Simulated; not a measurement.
# Yb2Ni2Al4, LDA: a self-consistent calculation at fixed positions

Program: an electronic-structure code (development build), plane waves with its own PAW datasets. The cell matches entry 8104529 of the Crystallography Open Database, at 0.997 times its volume per atom.

## Input

Lengths are in Å, energies in eV and positions fractional. Keys for the starting density, mixing and convergence are left out.

```yaml
crystal:
  lattice:
    - [2.01827687, 4.94003762, 0.0]
    - [2.01827687, -4.94003762, 0.0]
    - [0.0, 0.0, -6.81784138]
  atoms:
    - { symbol: Yb, position: [0.4359, 0.5641, 0.75] }
    - { symbol: Yb, position: [0.5641, 0.4359, 0.25] }
    - { symbol: Ni, position: [0.7144, 0.2856, 0.75] }
    - { symbol: Ni, position: [0.2856, 0.7144, 0.25] }
    - { symbol: Al, position: [0.151, 0.849, 0.946] }
    - { symbol: Al, position: [0.849, 0.151, 0.446] }
    - { symbol: Al, position: [0.849, 0.151, 0.054] }
    - { symbol: Al, position: [0.151, 0.849, 0.554] }
kpoints:
  mp_grid: { grid: [5, 5, 3], shift: [0.0, 0.0, 0.0] }
magnetization:
  spin_polarized: false
scf:
  occupations: { method: fermi_dirac }
  lower_state_search: "off"
hamiltonian:
  pseudopotentials: { kind: paw }
  xc: lda
basis:
  ecutwfc: 420
```

## Result

- Free energy: -40724.4120 eV per cell, -5090.5515 eV per atom (its zero depends on the PAW datasets)
- Energy extrapolated to zero smearing: -40724.2622 eV per cell
- Valence electrons: 96
- k-points at the start of the run: 18
- Spin: not polarised

Electrons near each atom are the smooth valence density's integral over a sphere (radii in Å: Yb 1.40, Ni 1.38, Al 1.40). The spheres may overlap, only waves up to 11 Å⁻¹ are summed, and the values aren't ionic charges.

| Atom | Electrons |
|---|---|
| Yb 1 | 22.19 |
| Yb 2 | 22.19 |
| Ni 3 | 17.95 |
| Ni 4 | 17.95 |
| Al 5 | 2.29 |
| Al 6 | 2.29 |
| Al 7 | 2.29 |
| Al 8 | 2.29 |

Long-wave Fourier components of the smooth valence density, as its integral over the cell times exp(-iG·r), in electrons:

| h k l | d, Å | Re | Im |
|---|---|---|---|
| 1 -1 0 | 4.940 | -3.07 | 0.00 |
| 1 -1 1 | 4.000 | -12.6 | 0.00 |
| 1 -1 -1 | 4.000 | 12.6 | 0.00 |
| 0 1 0 | 3.737 | -38.0 | 0.00 |
| 1 0 0 | 3.737 | -38.0 | 0.00 |
| 0 0 2 | 3.409 | -61.7 | 0.00 |
| 0 1 1 | 3.277 | 13.4 | 0.00 |
| 0 1 -1 | 3.277 | -13.4 | 0.00 |
| 1 0 1 | 3.277 | -13.4 | 0.00 |
| 1 0 -1 | 3.277 | 13.4 | 0.00 |
| 1 -1 2 | 2.806 | 1.57 | 0.00 |
| 1 -1 -2 | 2.806 | 1.57 | 0.00 |
| 1 -2 0 | 2.552 | 4.30 | 0.00 |
| 2 -1 0 | 2.552 | 4.30 | 0.00 |

This state isn't known to be the ground state.
